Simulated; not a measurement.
# Ta2O5, PBEsol: a self-consistent calculation at fixed positions

Program: an electronic-structure code (development build), plane waves with its own PAW datasets. The cell is strained, with displaced atoms. It was generated, and needn't be a real material.

## Input

Lengths are in Å, energies in eV and positions fractional. Keys for the starting density, mixing and convergence are left out.

```yaml
crystal:
  lattice:
    - [2.69024954, 2.41378019, 0.00116878]
    - [2.7444883, -2.4740914, 0.09483553]
    - [1.79936801, 0.08973636, -5.84311516]
  atoms:
    - { symbol: Ta, position: [0.23441882, 0.23230039, 0.7189726] }
    - { symbol: Ta, position: [0.78094934, 0.80092349, 0.27665088] }
    - { symbol: O, position: [0.34984507, 0.9898167, 0.05400334] }
    - { symbol: O, position: [0.99061247, 0.63722769, 0.93593509] }
    - { symbol: O, position: [0.76835389, 0.41386872, 0.66605248] }
    - { symbol: O, position: [0.62386405, 0.23656574, 0.32128434] }
    - { symbol: O, position: [0.18961057, 0.78630116, 0.5114371] }
kpoints:
  mp_grid: { grid: [5, 5, 3], shift: [0.0, 0.0, 0.5] }
magnetization:
  spin_polarized: false
scf:
  occupations: { method: fermi_dirac }
  lower_state_search: "off"
hamiltonian:
  pseudopotentials: { kind: paw }
  xc: pbesol
basis:
  ecutwfc: 420
```

## Result

- Free energy: -22418.4573 eV per cell, -3202.6368 eV per atom (its zero depends on the PAW datasets)
- Energy extrapolated to zero smearing: -22418.4474 eV per cell
- Valence electrons: 56
- k-points at the start of the run: 38
- Spin: not polarised

Electrons near each atom are the smooth valence density's integral over a sphere (radii in Å: Ta 1.40, O 0.95). The spheres may overlap, only waves up to 11 Å⁻¹ are summed, and the values aren't ionic charges.

| Atom | Electrons |
|---|---|
| Ta 1 | 11.42 |
| Ta 2 | 11.69 |
| O 3 | 5.60 |
| O 4 | 5.58 |
| O 5 | 5.83 |
| O 6 | 5.92 |
| O 7 | 5.69 |

Long-wave Fourier components of the smooth valence density, as its integral over the cell times exp(-iG·r), in electrons:

| h k l | d, Å | Re | Im |
|---|---|---|---|
| 0 0 1 | 5.871 | -3.96 | 0.48 |
| 0 1 0 | 3.625 | 2.27 | 1.07 |
| 1 0 0 | 3.511 | 3.05 | -0.02 |
| 1 0 1 | 3.345 | 12.5 | 3.19 |
| 0 1 1 | 3.341 | 11.6 | -5.60 |
| 0 0 2 | 2.935 | -5.68 | -0.93 |
| 0 1 -1 | 2.879 | -6.48 | 9.71 |
| 1 0 -1 | 2.764 | -8.68 | -7.59 |
| 1 1 1 | 2.677 | -1.40 | -2.41 |
| 1 1 0 | 2.610 | -6.58 | 1.08 |
| 1 0 2 | 2.535 | -2.73 | -8.20 |
| 0 1 2 | 2.492 | -2.26 | 8.74 |
| 1 -1 0 | 2.442 | -3.28 | -13.0 |
| 1 1 2 | 2.293 | -3.84 | -1.63 |

This state isn't known to be the ground state.
